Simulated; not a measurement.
# Se4In2Tl2Au8P4K2, a composed functional: a self-consistent calculation at fixed positions

Program: an electronic-structure code (development build), plane waves with its own PAW datasets. The cell is a stack of two films. It was generated, and needn't be a real material.

## Input

Lengths are in Å, energies in eV and positions fractional. Keys for the starting density, mixing and convergence are left out.

```yaml
crystal:
  lattice:
    - [7.01765, 0.041048, -0.027407]
    - [-2.185654, 6.536985, -0.011037]
    - [-0.046964, -0.035691, 12.039861]
  atoms:
    - { symbol: Se, position: [0.671614, 0.262362, 0.077636] }
    - { symbol: Se, position: [0.292698, 0.725679, 0.12175] }
    - { symbol: Se, position: [0.737074, 0.618375, 0.33554] }
    - { symbol: Se, position: [0.153896, 0.160743, 0.27063] }
    - { symbol: In, position: [0.780841, 0.796079, 0.101636] }
    - { symbol: In, position: [0.680624, 0.041407, 0.285202] }
    - { symbol: Tl, position: [0.326124, 0.343024, 0.106584] }
    - { symbol: Tl, position: [0.129381, 0.589825, 0.304013] }
    - { symbol: Au, position: [0.493111, 0.183735, 0.521071] }
    - { symbol: Au, position: [0.644701, 0.014526, 0.86092] }
    - { symbol: Au, position: [0.037628, 0.706021, 0.714955] }
    - { symbol: Au, position: [0.373896, 0.336164, 0.881311] }
    - { symbol: Au, position: [0.690136, 0.623912, 0.892114] }
    - { symbol: Au, position: [0.336198, 0.023134, 0.742707] }
    - { symbol: Au, position: [0.988241, 0.341169, 0.864561] }
    - { symbol: Au, position: [0.857973, 0.524257, 0.516152] }
    - { symbol: P, position: [0.180352, 0.826105, 0.513326] }
    - { symbol: P, position: [0.335308, 0.672051, 0.866156] }
    - { symbol: P, position: [0.718983, 0.375919, 0.743489] }
    - { symbol: P, position: [0.01911, 0.975866, 0.88872] }
    - { symbol: K, position: [0.709658, 0.833874, 0.604839] }
    - { symbol: K, position: [0.157828, 0.294215, 0.620231] }
kpoints:
  mp_grid: { grid: [3, 3, 2], shift: [0.5, 0.0, 0.5] }
magnetization:
  spin_polarized: false
scf:
  occupations: { method: fermi_dirac }
  lower_state_search: "off"
hamiltonian:
  pseudopotentials: { kind: paw }
  xc:
    exchange: { pbe: { weight: 1.0, kappa: 0.502, mu: 0.2536 } }
    correlation: { pbe: { weight: 1.0, beta: 0.0522 } }
basis:
  ecutwfc: 420
```

## Result

- Free energy: -167813.0930 eV per cell, -7627.8679 eV per atom (its zero depends on the PAW datasets)
- Energy extrapolated to zero smearing: -167812.9358 eV per cell
- Valence electrons: 306
- k-points at the start of the run: 9
- Spin: not polarised

Electrons near each atom are the smooth valence density's integral over a sphere (radii in Å: Se 1.40, In 1.40, Tl 1.40, Au 1.40, P 1.39, K 1.40). The spheres may overlap, only waves up to 11 Å⁻¹ are summed, and the values aren't ionic charges.

| Atom | Electrons |
|---|---|
| Se 1 | 14.84 |
| Se 2 | 14.92 |
| Se 3 | 14.93 |
| Se 4 | 14.92 |
| In 5 | 11.33 |
| In 6 | 11.28 |
| Tl 7 | 11.40 |
| Tl 8 | 11.28 |
| Au 9 | 17.70 |
| Au 10 | 17.86 |
| Au 11 | 17.92 |
| Au 12 | 18.06 |
| Au 13 | 17.98 |
| Au 14 | 17.98 |
| Au 15 | 17.88 |
| Au 16 | 17.89 |
| P 17 | 4.21 |
| P 18 | 4.35 |
| P 19 | 4.38 |
| P 20 | 4.20 |
| K 21 | 7.88 |
| K 22 | 7.90 |

Long-wave Fourier components of the smooth valence density, as its integral over the cell times exp(-iG·r), in electrons:

| h k l | d, Å | Re | Im |
|---|---|---|---|
| 0 0 1 | 12.039 | 27.0 | 29.3 |
| 1 0 0 | 6.668 | -8.90 | 14.4 |
| 0 1 0 | 6.550 | -15.7 | -11.4 |
| 0 0 2 | 6.020 | -21.7 | 22.0 |
| 1 0 -1 | 5.856 | -23.2 | -0.55 |
| 1 0 1 | 5.811 | -17.0 | -2.36 |
| 0 1 -1 | 5.768 | -7.62 | -15.3 |
| 0 1 1 | 5.739 | 3.84 | -1.55 |
| 1 -1 0 | 5.631 | -7.72 | -35.5 |
| 1 -1 -1 | 5.106 | -2.94 | 49.1 |
| 1 -1 1 | 5.096 | 34.6 | 26.6 |
| 1 0 -2 | 4.489 | 0.23 | 30.9 |
| 1 0 2 | 4.448 | -46.0 | 30.8 |
| 0 1 -2 | 4.445 | -36.7 | -2.01 |

This state isn't known to be the ground state.
